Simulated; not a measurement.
# Pd8Ta4, PBE: a self-consistent calculation at fixed positions

Program: an electronic-structure code (development build), plane waves with its own PAW datasets. The cell is a slab in vacuum. It was generated, and needn't be a real material.

## Input

Lengths are in Å, energies in eV and positions fractional. Keys for the starting density, mixing and convergence are left out.

```yaml
crystal:
  lattice:
    - [2.779469, 0.0, 0.0]
    - [1.498729, 4.504819, 0.0]
    - [0.0, 0.0, 26.218887]
  atoms:
    - { symbol: Pd, position: [0.751832, 0.4145, 0.106389] }
    - { symbol: Pd, position: [0.75034, 0.079314, 0.233641] }
    - { symbol: Pd, position: [0.79971, 0.787211, 0.364364] }
    - { symbol: Pd, position: [0.888025, 0.435585, 0.496507] }
    - { symbol: Pd, position: [0.361983, 0.245777, 0.021705] }
    - { symbol: Pd, position: [0.418333, 0.946661, 0.14757] }
    - { symbol: Pd, position: [0.482737, 0.620592, 0.27496] }
    - { symbol: Pd, position: [0.525939, 0.26804, 0.40246] }
    - { symbol: Ta, position: [0.044042, 0.830921, 0.064639] }
    - { symbol: Ta, position: [0.077934, 0.511174, 0.193299] }
    - { symbol: Ta, position: [0.138028, 0.19607, 0.321372] }
    - { symbol: Ta, position: [0.178269, 0.87368, 0.448864] }
kpoints:
  mp_grid: { grid: [7, 4, 1], shift: [0.5, 0.5, 0.0] }
magnetization:
  spin_polarized: false
scf:
  occupations: { method: fermi_dirac }
  lower_state_search: "off"
hamiltonian:
  pseudopotentials: { kind: paw }
  xc: pbe
basis:
  ecutwfc: 420
```

## Result

- Free energy: -95510.2926 eV per cell, -7959.1910 eV per atom (its zero depends on the PAW datasets)
- Energy extrapolated to zero smearing: -95510.1574 eV per cell
- Valence electrons: 196
- k-points at the start of the run: 14
- Spin: not polarised

Electrons near each atom are the smooth valence density's integral over a sphere (radii in Å: Pd 1.40, Ta 1.40). The spheres may overlap, only waves up to 11 Å⁻¹ are summed, and the values aren't ionic charges.

| Atom | Electrons |
|---|---|
| Pd 1 | 17.82 |
| Pd 2 | 17.81 |
| Pd 3 | 17.91 |
| Pd 4 | 17.27 |
| Pd 5 | 17.41 |
| Pd 6 | 17.82 |
| Pd 7 | 17.80 |
| Pd 8 | 17.92 |
| Ta 9 | 11.47 |
| Ta 10 | 11.61 |
| Ta 11 | 11.64 |
| Ta 12 | 11.40 |

Long-wave Fourier components of the smooth valence density, as the integral over the cell of the density times exp(-iG·r), in electrons:

| h k l | d, Å | Re | Im |
|---|---|---|---|
| 0 0 1 | 26.219 | -4.24 | -120 |
| 0 0 2 | 13.109 | 4.63 | -2.12 |
| 0 0 3 | 8.740 | -4.73 | -36.2 |
| 0 0 4 | 6.555 | 3.33 | -2.86 |
| 0 0 5 | 5.244 | -3.04 | -15.4 |
| 0 1 0 | 4.505 | -2.98 | -13.7 |
| 0 1 1 | 4.440 | 8.14 | -11.1 |
| 0 1 -1 | 4.440 | 7.37 | -1.45 |
| 0 0 6 | 4.370 | 1.51 | -6.51 |
| 0 1 2 | 4.260 | -11.9 | -13.2 |
| 0 1 -2 | 4.260 | -7.69 | -19.5 |
| 0 1 3 | 4.004 | 3.09 | -7.15 |
| 0 1 -3 | 4.004 | 13.5 | -0.89 |
| 0 0 7 | 3.746 | -4.63 | 6.85 |

This state isn't known to be the ground state.
